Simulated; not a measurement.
# Se4SiP, PBE: a self-consistent calculation at fixed positions

Program: an electronic-structure code (development build), plane waves with its own PAW datasets. The cell is a known structure type with other elements put in, at an estimated volume. It was generated, and needn't be a real material.

## Input

Lengths are in Å, energies in eV and positions fractional. Keys for the starting density, mixing and convergence are left out.

```yaml
crystal:
  lattice:
    - [0.0, 5.843484, 0.0]
    - [5.843484, 0.0, 0.0]
    - [2.921742, 2.921742, -4.706587]
  atoms:
    - { symbol: Se, position: [0.3691, 0.4359, 0.7396] }
    - { symbol: Se, position: [0.5641, 0.1087, 0.2604] }
    - { symbol: Se, position: [0.8913, 0.8245, 0.7396] }
    - { symbol: Se, position: [0.1755, 0.6309, 0.2604] }
    - { symbol: Si, position: [0.0, 0.0, 0.0] }
    - { symbol: P, position: [0.25, 0.75, 0.5] }
kpoints:
  mp_grid: { grid: [4, 4, 4], shift: [0.0, 0.0, 0.5] }
magnetization:
  spin_polarized: false
scf:
  occupations: { method: cold, width: 0.1068 }
  lower_state_search: "off"
hamiltonian:
  pseudopotentials: { kind: paw }
  xc: pbe
basis:
  ecutwfc: 420
```

## Result

- Free energy: -23267.2523 eV per cell, -3877.8754 eV per atom (its zero depends on the PAW datasets)
- Energy extrapolated to zero smearing: -23267.2496 eV per cell
- Valence electrons: 73
- k-points at the start of the run: 12
- Spin: not polarised

Electrons near each atom are the smooth valence density's integral over a sphere (radii in Å: Se 1.40, Si 1.40, P 1.39). The spheres may overlap, only waves up to 11 Å⁻¹ are summed, and the values aren't ionic charges.

| Atom | Electrons |
|---|---|
| Se 1 | 15.10 |
| Se 2 | 15.10 |
| Se 3 | 15.10 |
| Se 4 | 15.10 |
| Si 5 | 2.99 |
| P 6 | 5.58 |

Long-wave Fourier components of the smooth valence density, as its integral over the cell times exp(-iG·r), in electrons:

| h k l | d, Å | Re | Im |
|---|---|---|---|
| 0 1 0 | 4.965 | -2.76 | 11.5 |
| 0 1 1 | 4.965 | -2.76 | -11.5 |
| 1 0 0 | 4.965 | -2.76 | -11.5 |
| 1 0 1 | 4.965 | -2.76 | 11.5 |
| 0 0 1 | 4.707 | -4.50 | 0.00 |
| 1 1 1 | 4.132 | -2.10 | 0.00 |
| 1 -1 0 | 4.132 | -2.10 | 0.00 |
| 1 1 0 | 3.105 | 2.96 | 41.5 |
| 1 1 2 | 3.105 | 2.96 | -41.5 |
| 1 -1 1 | 3.105 | 2.96 | 41.5 |
| 1 -1 -1 | 3.105 | 2.96 | -41.5 |
| 0 2 1 | 2.922 | -35.0 | 0.00 |
| 2 0 1 | 2.922 | -35.0 | 0.00 |
| 0 1 2 | 2.764 | 5.05 | -4.18 |

This state isn't known to be the ground state.
